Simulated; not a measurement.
# Sr4Li4Sb4, PBEsol: a self-consistent calculation at fixed positions

Program: an electronic-structure code (development build), plane waves with its own PAW datasets. The cell is a known structure type with other elements put in, at an estimated volume, with no exact symmetry. It was generated, and needn't be a real material.

## Input

Lengths are in Å, energies in eV and positions fractional. Keys for the starting density, mixing and convergence are left out.

```yaml
crystal:
  lattice:
    - [7.95745597, 0.03560821, 0.01672374]
    - [0.02132169, 4.87601514, -0.11698777]
    - [0.01757838, -0.20536531, 8.26268413]
  atoms:
    - { symbol: Sr, position: [0.007352, 0.235073, 0.283859] }
    - { symbol: Sr, position: [0.493441, 0.752817, 0.784821] }
    - { symbol: Sr, position: [0.502082, 0.256991, 0.206239] }
    - { symbol: Sr, position: [0.002059, 0.751937, 0.708867] }
    - { symbol: Li, position: [0.33819, 0.742528, 0.424337] }
    - { symbol: Li, position: [0.161928, 0.250321, 0.919102] }
    - { symbol: Li, position: [0.841633, 0.752005, 0.076235] }
    - { symbol: Li, position: [0.670747, 0.245638, 0.574144] }
    - { symbol: Sb, position: [0.27368, 0.250605, 0.600477] }
    - { symbol: Sb, position: [0.221154, 0.768151, 0.086087] }
    - { symbol: Sb, position: [0.780991, 0.25216, 0.900444] }
    - { symbol: Sb, position: [0.717849, 0.751221, 0.402997] }
kpoints:
  mp_grid: { grid: [3, 4, 2], shift: [0.0, 0.0, 0.5] }
magnetization:
  spin_polarized: false
scf:
  occupations: { method: fermi_dirac, width: 0.0166 }
  lower_state_search: "off"
hamiltonian:
  pseudopotentials: { kind: paw }
  xc: pbesol
basis:
  ecutwfc: 420
```

## Result

- Free energy: -40424.8020 eV per cell, -3368.7335 eV per atom (its zero depends on the PAW datasets)
- Energy extrapolated to zero smearing: -40424.8020 eV per cell
- Valence electrons: 112
- k-points at the start of the run: 12
- Spin: not polarised

Electrons near each atom are the smooth valence density's integral over a sphere (radii in Å: Sr 1.40, Li 1.40, Sb 1.40). The spheres may overlap, only waves up to 11 Å⁻¹ are summed, and the values aren't ionic charges.

| Atom | Electrons |
|---|---|
| Sr 1 | 8.04 |
| Sr 2 | 8.04 |
| Sr 3 | 8.03 |
| Sr 4 | 8.04 |
| Li 5 | 2.65 |
| Li 6 | 2.72 |
| Li 7 | 2.67 |
| Li 8 | 2.68 |
| Sb 9 | 13.24 |
| Sb 10 | 13.24 |
| Sb 11 | 13.22 |
| Sb 12 | 13.22 |

Long-wave Fourier components of the smooth valence density, as the integral over the cell of the density times exp(-iG·r), in electrons:

| h k l | d, Å | Re | Im |
|---|---|---|---|
| 0 0 1 | 8.255 | 0.71 | 1.32 |
| 1 0 0 | 7.957 | 0.53 | -0.85 |
| 1 0 1 | 5.742 | 5.95 | -0.16 |
| 1 0 -1 | 5.716 | 3.90 | -1.21 |
| 0 1 0 | 4.872 | 1.81 | -0.04 |
| 0 1 -1 | 4.288 | -4.21 | 0.64 |
| 1 1 0 | 4.171 | 1.17 | -1.95 |
| 1 -1 0 | 4.138 | 0.97 | -0.37 |
| 0 0 2 | 4.128 | -1.22 | -0.46 |
| 0 1 1 | 4.109 | 5.89 | -1.15 |
| 2 0 0 | 3.979 | -20.6 | -1.05 |
| 1 1 -1 | 3.784 | 28.7 | -0.69 |
| 1 -1 1 | 3.766 | -28.7 | -3.88 |
| 1 0 2 | 3.671 | -32.0 | -0.86 |

This state isn't known to be the ground state.
